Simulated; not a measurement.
# SmGe2Co2, PBE: a self-consistent calculation at fixed positions

Program: an electronic-structure code (development build), plane waves with its own PAW datasets. The cell is a known structure type with other elements put in, at an estimated volume. It was generated, and needn't be a real material.

## Input

Lengths are in Å, energies in eV and positions fractional. Keys for the starting density, mixing and convergence are left out.

```yaml
crystal:
  lattice:
    - [0.0, 4.02235, 0.0]
    - [4.02235, 0.0, 0.0]
    - [2.011175, 2.011175, -5.104513]
  atoms:
    - { symbol: Sm, position: [0.0, 0.0, 0.0] }
    - { symbol: Ge, position: [0.3725, 0.3725, 0.255] }
    - { symbol: Ge, position: [0.6275, 0.6275, 0.745] }
    - { symbol: Co, position: [0.75, 0.25, 0.5] }
    - { symbol: Co, position: [0.25, 0.75, 0.5] }
kpoints:
  mp_grid: { grid: [5, 5, 4], shift: [0.5, 0.5, 0.0] }
magnetization:
  spin_polarized: false
scf:
  occupations: { method: gaussian, width: 0.015 }
  lower_state_search: "off"
hamiltonian:
  pseudopotentials: { kind: paw }
  xc: pbe
basis:
  ecutwfc: 420
```

## Result

- Free energy: -27084.7445 eV per cell, -5416.9489 eV per atom (its zero depends on the PAW datasets)
- Energy extrapolated to zero smearing: -27084.7423 eV per cell
- Valence electrons: 78
- k-points at the start of the run: 33
- Spin: not polarised

Electrons near each atom are the smooth valence density's integral over a sphere (radii in Å: Sm 1.40, Ge 1.40, Co 1.39). The spheres may overlap, only waves up to 11 Å⁻¹ are summed, and the values aren't ionic charges.

| Atom | Electrons |
|---|---|
| Sm 1 | 13.72 |
| Ge 2 | 13.32 |
| Ge 3 | 13.32 |
| Co 4 | 16.80 |
| Co 5 | 16.80 |

Long-wave Fourier components of the smooth valence density, as its integral over the cell times exp(-iG·r), in electrons:

| h k l | d, Å | Re | Im |
|---|---|---|---|
| 0 0 1 | 5.104 | -18.7 | 0.00 |
| 0 1 0 | 3.742 | -4.62 | 0.00 |
| 0 1 1 | 3.742 | -4.62 | 0.00 |
| 1 0 0 | 3.742 | -4.62 | 0.00 |
| 1 0 1 | 3.742 | -4.62 | 0.00 |
| 1 1 1 | 2.844 | 2.35 | 0.00 |
| 1 -1 0 | 2.844 | 2.35 | 0.00 |
| 0 1 2 | 2.598 | 20.5 | 0.00 |
| 0 1 -1 | 2.598 | 20.5 | 0.00 |
| 1 0 2 | 2.598 | 20.5 | 0.00 |
| 1 0 -1 | 2.598 | 20.5 | 0.00 |
| 0 0 2 | 2.552 | 12.5 | 0.00 |
| 1 1 0 | 2.485 | 29.0 | 0.00 |
| 1 1 2 | 2.485 | 29.0 | 0.00 |

A later search on this cell and these settings reached a state 1.3 meV per atom lower, so the state above isn't the ground state.
